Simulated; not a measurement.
# Mg2Cr3TlO8, PBE: a self-consistent calculation at fixed positions

Program: an electronic-structure code (development build), plane waves with its own PAW datasets. The cell is a crystal's, with a point defect. It was generated, and needn't be a real material.

## Input

Lengths are in Å, energies in eV and positions fractional. Keys for the starting density, mixing and convergence are left out.

```yaml
crystal:
  lattice:
    - [-0.009229, 4.317456, 4.303874]
    - [4.293458, -0.006138, 4.300782]
    - [4.290931, 4.311838, -0.003611]
  atoms:
    - { symbol: Mg, position: [0.09857, 0.156904, 0.137402] }
    - { symbol: Mg, position: [0.881814, 0.870542, 0.875989] }
    - { symbol: Cr, position: [0.522568, 0.485666, 0.496254] }
    - { symbol: Cr, position: [0.963099, 0.520228, 0.53905] }
    - { symbol: Cr, position: [0.503689, 0.469118, 0.015581] }
    - { symbol: Tl, position: [0.542583, 0.977517, 0.527737] }
    - { symbol: O, position: [0.284646, 0.201693, 0.305657] }
    - { symbol: O, position: [0.256099, 0.756727, 0.759891] }
    - { symbol: O, position: [0.267625, 0.235312, 0.691752] }
    - { symbol: O, position: [0.720303, 0.264081, 0.712314] }
    - { symbol: O, position: [0.639666, 0.309733, 0.279395] }
    - { symbol: O, position: [0.74239, 0.770388, 0.746587] }
    - { symbol: O, position: [0.25127, 0.683116, 0.256833] }
    - { symbol: O, position: [0.744495, 0.695115, 0.279119] }
kpoints:
  mp_grid: { grid: [4, 4, 4], shift: [0.5, 0.5, 0.0] }
magnetization:
  spin_polarized: false
scf:
  occupations: { method: fermi_dirac }
  lower_state_search: "off"
hamiltonian:
  pseudopotentials: { kind: paw }
  xc: pbe
basis:
  ecutwfc: 420
```

## Result

- Free energy: -29959.1820 eV per cell, -2139.9416 eV per atom (its zero depends on the PAW datasets)
- Energy extrapolated to zero smearing: -29958.9470 eV per cell
- Valence electrons: 123
- k-points at the start of the run: 32
- Spin: not polarised

Electrons near each atom are the smooth valence density's integral over a sphere (radii in Å: Mg 1.40, Cr 1.40, Tl 1.40, O 0.95). The spheres may overlap, only waves up to 11 Å⁻¹ are summed, and the values aren't ionic charges.

| Atom | Electrons |
|---|---|
| Mg 1 | 8.94 |
| Mg 2 | 10.12 |
| Cr 3 | 14.66 |
| Cr 4 | 13.65 |
| Cr 5 | 13.94 |
| Tl 6 | 12.56 |
| O 7 | 5.67 |
| O 8 | 5.68 |
| O 9 | 5.78 |
| O 10 | 5.73 |
| O 11 | 5.93 |
| O 12 | 5.90 |
| O 13 | 5.64 |
| O 14 | 5.72 |

Long-wave Fourier components of the smooth valence density, as its integral over the cell times exp(-iG·r), in electrons:

| h k l | d, Å | Re | Im |
|---|---|---|---|
| 1 0 0 | 4.979 | -15.4 | 6.68 |
| 0 1 0 | 4.974 | -18.1 | -1.36 |
| 0 0 1 | 4.971 | -16.8 | 2.79 |
| 1 1 1 | 4.965 | 12.3 | -2.26 |
| 1 0 1 | 4.318 | -1.40 | -0.46 |
| 1 1 0 | 4.304 | 1.33 | 3.29 |
| 0 1 1 | 4.297 | -1.40 | 6.84 |
| 1 -1 0 | 3.050 | 18.8 | -9.92 |
| 0 1 -1 | 3.049 | 17.6 | -4.11 |
| 2 1 1 | 3.048 | -11.6 | -2.92 |
| 1 0 -1 | 3.043 | 14.7 | -7.78 |
| 1 1 2 | 3.042 | -11.0 | 5.47 |
| 1 2 1 | 3.038 | -16.1 | 3.00 |
| 2 0 1 | 2.604 | -17.6 | -0.62 |

This state isn't known to be the ground state.
